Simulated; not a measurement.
# Nb8O24K8, PBE +U: a self-consistent calculation at fixed positions

Program: an electronic-structure code (development build), plane waves with its own PAW datasets. The cell is a crystal's, with a point defect. It was generated, and needn't be a real material.

## Input

Lengths are in Å, energies in eV and positions fractional. Keys for the starting density, mixing and convergence are left out.

```yaml
crystal:
  lattice:
    - [7.99424813, 0.0, 0.0]
    - [0.0, 7.99424813, 0.0]
    - [0.0, 0.0, 7.99424813]
  atoms:
    - { symbol: Nb, position: [0.0, 0.0, 0.0], spin: 1.0 }
    - { symbol: Nb, position: [0.0, 0.0, 0.5] }
    - { symbol: Nb, position: [0.0, 0.5, 0.0] }
    - { symbol: Nb, position: [0.0, 0.5, 0.5] }
    - { symbol: Nb, position: [0.5, 0.0, 0.0] }
    - { symbol: Nb, position: [0.5, 0.0, 0.5] }
    - { symbol: Nb, position: [0.5, 0.5, 0.0] }
    - { symbol: Nb, position: [0.5, 0.5, 0.5] }
    - { symbol: O, position: [0.258679783, 0.0, 0.0] }
    - { symbol: O, position: [0.25, 0.0, 0.5] }
    - { symbol: O, position: [0.25, 0.5, 0.0] }
    - { symbol: O, position: [0.25, 0.5, 0.5] }
    - { symbol: O, position: [0.741320217, 0.0, 0.0] }
    - { symbol: O, position: [0.75, 0.0, 0.5] }
    - { symbol: O, position: [0.75, 0.5, 0.0] }
    - { symbol: O, position: [0.75, 0.5, 0.5] }
    - { symbol: O, position: [0.0, 0.258679783, 0.0] }
    - { symbol: O, position: [0.0, 0.25, 0.5] }
    - { symbol: O, position: [0.0, 0.741320217, 0.0] }
    - { symbol: O, position: [0.0, 0.75, 0.5] }
    - { symbol: O, position: [0.5, 0.25, 0.0] }
    - { symbol: O, position: [0.5, 0.25, 0.5] }
    - { symbol: O, position: [0.5, 0.75, 0.0] }
    - { symbol: O, position: [0.5, 0.75, 0.5] }
    - { symbol: O, position: [0.0, 0.0, 0.258679783] }
    - { symbol: O, position: [0.0, 0.0, 0.741320217] }
    - { symbol: O, position: [0.0, 0.5, 0.25] }
    - { symbol: O, position: [0.0, 0.5, 0.75] }
    - { symbol: O, position: [0.5, 0.0, 0.25] }
    - { symbol: O, position: [0.5, 0.0, 0.75] }
    - { symbol: O, position: [0.5, 0.5, 0.25] }
    - { symbol: O, position: [0.5, 0.5, 0.75] }
    - { symbol: K, position: [0.25, 0.25, 0.25] }
    - { symbol: K, position: [0.25, 0.25, 0.75] }
    - { symbol: K, position: [0.25, 0.75, 0.25] }
    - { symbol: K, position: [0.25, 0.75, 0.75] }
    - { symbol: K, position: [0.75, 0.25, 0.25] }
    - { symbol: K, position: [0.75, 0.25, 0.75] }
    - { symbol: K, position: [0.75, 0.75, 0.25] }
    - { symbol: K, position: [0.75, 0.75, 0.75] }
kpoints:
  mp_grid: { grid: [3, 3, 3], shift: [0.0, 0.0, 0.0] }
magnetization:
  spin_polarized: true
scf:
  occupations: { method: gaussian, width: 0.0272 }
hamiltonian:
  pseudopotentials: { kind: paw }
  xc: pbe
  hubbard:
    projectors: all-electron-ortho-atomic
    sites: [{ species: Nb, l: d, u_eff: 4.66 }]
basis:
  ecutwfc: 420
total_charge: -1
```

## Result

- Free energy: -62329.4683 eV per cell, -1558.2367 eV per atom (its zero depends on the PAW datasets)
- Energy extrapolated to zero smearing: -62329.4683 eV per cell
- Valence electrons: 321
- k-points at the start of the run: 14 (the crystal's symmetry wasn't imposed)
- Spin: collinear

Electrons near each atom are the smooth valence density's integral over a sphere (radii in Å: Nb 1.40, O 0.95, K 1.40). The spheres may overlap, only waves up to 11 Å⁻¹ are summed, and the values aren't ionic charges. The spin moments are the program's own, from other spheres that don't overlap.

| Atom | Electrons | Spin moment, μB |
|---|---|---|
| Nb 1 | 11.56 | 0.45 |
| Nb 2 | 12.08 | 0.03 |
| Nb 3 | 12.08 | 0.03 |
| Nb 4 | 11.87 | 0.01 |
| Nb 5 | 12.08 | 0.03 |
| Nb 6 | 11.87 | 0.01 |
| Nb 7 | 11.87 | 0.01 |
| Nb 8 | 11.86 | 0.00 |
| O 9 | 5.80 | -0.02 |
| O 10 | 5.79 | 0.00 |
| O 11 | 5.79 | 0.00 |
| O 12 | 5.79 | 0.00 |
| O 13 | 5.80 | -0.02 |
| O 14 | 5.79 | 0.00 |
| O 15 | 5.79 | 0.00 |
| O 16 | 5.79 | 0.00 |
| O 17 | 5.80 | -0.02 |
| O 18 | 5.79 | 0.00 |
| O 19 | 5.80 | -0.02 |
| O 20 | 5.79 | 0.00 |
| O 21 | 5.79 | 0.00 |
| O 22 | 5.79 | 0.00 |
| O 23 | 5.79 | 0.00 |
| O 24 | 5.79 | 0.00 |
| O 25 | 5.80 | -0.02 |
| O 26 | 5.80 | -0.02 |
| O 27 | 5.79 | 0.00 |
| O 28 | 5.79 | 0.00 |
| O 29 | 5.79 | 0.00 |
| O 30 | 5.79 | 0.00 |
| O 31 | 5.79 | 0.00 |
| O 32 | 5.79 | 0.00 |
| K 33 | 7.94 | 0.00 |
| K 34 | 7.94 | 0.00 |
| K 35 | 7.94 | 0.00 |
| K 36 | 7.94 | 0.00 |
| K 37 | 7.94 | 0.00 |
| K 38 | 7.94 | 0.00 |
| K 39 | 7.94 | 0.00 |
| K 40 | 7.94 | 0.00 |

Long-wave Fourier components of the smooth valence density, as its integral over the cell times exp(-iG·r), in electrons:

| h k l | d, Å | Re | Im |
|---|---|---|---|
| 0 0 1 | 7.994 | -0.54 | 0.00 |
| 0 1 0 | 7.994 | -0.54 | 0.00 |
| 1 0 0 | 7.994 | -0.54 | 0.00 |
| 0 1 1 | 5.653 | -1.23 | 0.00 |
| 0 1 -1 | 5.653 | -1.20 | 0.00 |
| 1 0 1 | 5.653 | -1.20 | 0.00 |
| 1 0 -1 | 5.653 | -1.23 | 0.00 |
| 1 1 0 | 5.653 | -1.20 | 0.00 |
| 1 -1 0 | 5.653 | -1.23 | 0.00 |
| 1 1 1 | 4.615 | -1.76 | 0.00 |
| 1 1 -1 | 4.615 | -1.76 | 0.00 |
| 1 -1 1 | 4.615 | -1.76 | 0.00 |
| 1 -1 -1 | 4.615 | -1.80 | 0.00 |
| 0 0 2 | 3.997 | 58.8 | 0.00 |

This state isn't known to be the ground state.
